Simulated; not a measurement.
# F6ZrNb, PBE: a self-consistent calculation at fixed positions

Program: an electronic-structure code (development build), plane waves with its own PAW datasets. The cell is a known structure type with other elements put in, then strained and with its atoms displaced. It was generated, and needn't be a real material.

## Input

Lengths are in Å, energies in eV and positions fractional. Keys for the starting density, mixing and convergence are left out.

```yaml
crystal:
  lattice:
    - [-0.189564, 3.965244, 4.045116]
    - [4.072297, -0.09448, 3.950032]
    - [4.191003, 3.988866, -0.213185]
  atoms:
    - { symbol: F, position: [0.247065, 0.753869, 0.238594] }
    - { symbol: F, position: [0.228688, 0.753037, 0.773747] }
    - { symbol: F, position: [0.748464, 0.235711, 0.772112] }
    - { symbol: F, position: [0.760927, 0.228476, 0.24657] }
    - { symbol: F, position: [0.251988, 0.249089, 0.754597] }
    - { symbol: F, position: [0.73481, 0.748668, 0.263734] }
    - { symbol: Zr, position: [0.995029, 0.995858, 0.008048] }
    - { symbol: Nb, position: [0.49347, 0.482878, 0.504444] }
kpoints:
  mp_grid: { grid: [4, 4, 4], shift: [0.0, 0.5, 0.0] }
magnetization:
  spin_polarized: false
scf:
  occupations: { method: fermi_dirac }
  lower_state_search: "off"
hamiltonian:
  pseudopotentials: { kind: paw }
  xc: pbe
basis:
  ecutwfc: 420
```

## Result

- Free energy: -13592.9079 eV per cell, -1699.1135 eV per atom (its zero depends on the PAW datasets)
- Energy extrapolated to zero smearing: -13592.7845 eV per cell
- Valence electrons: 67
- k-points at the start of the run: 32
- Spin: not polarised

Electrons near each atom are the smooth valence density's integral over a sphere (radii in Å: F 0.96, Zr 1.40, Nb 1.40). The spheres may overlap, only waves up to 11 Å⁻¹ are summed, and the values aren't ionic charges.

| Atom | Electrons |
|---|---|
| F 1 | 6.80 |
| F 2 | 6.74 |
| F 3 | 6.79 |
| F 4 | 6.76 |
| F 5 | 6.78 |
| F 6 | 6.75 |
| Zr 7 | 10.71 |
| Nb 8 | 11.54 |

Long-wave Fourier components of the smooth valence density, as its integral over the cell times exp(-iG·r), in electrons:

| h k l | d, Å | Re | Im |
|---|---|---|---|
| 0 0 1 | 4.885 | 0.96 | -0.26 |
| 1 0 0 | 4.844 | -0.45 | -0.10 |
| 0 1 0 | 4.708 | 0.66 | -0.69 |
| 1 1 1 | 4.562 | 0.11 | -0.99 |
| 0 1 1 | 4.217 | 29.3 | -0.05 |
| 1 1 0 | 4.094 | 28.7 | 2.85 |
| 1 0 1 | 4.022 | 28.7 | -0.38 |
| 1 0 -1 | 3.053 | 2.10 | -0.65 |
| 1 -1 0 | 2.938 | 1.72 | 0.43 |
| 0 1 -1 | 2.913 | 1.57 | 1.24 |
| 1 1 2 | 2.884 | 1.61 | 0.26 |
| 1 2 1 | 2.834 | 1.24 | 1.26 |
| 2 1 1 | 2.827 | 1.21 | 1.24 |
| 1 -1 -1 | 2.585 | -4.67 | 0.33 |

This state isn't known to be the ground state.
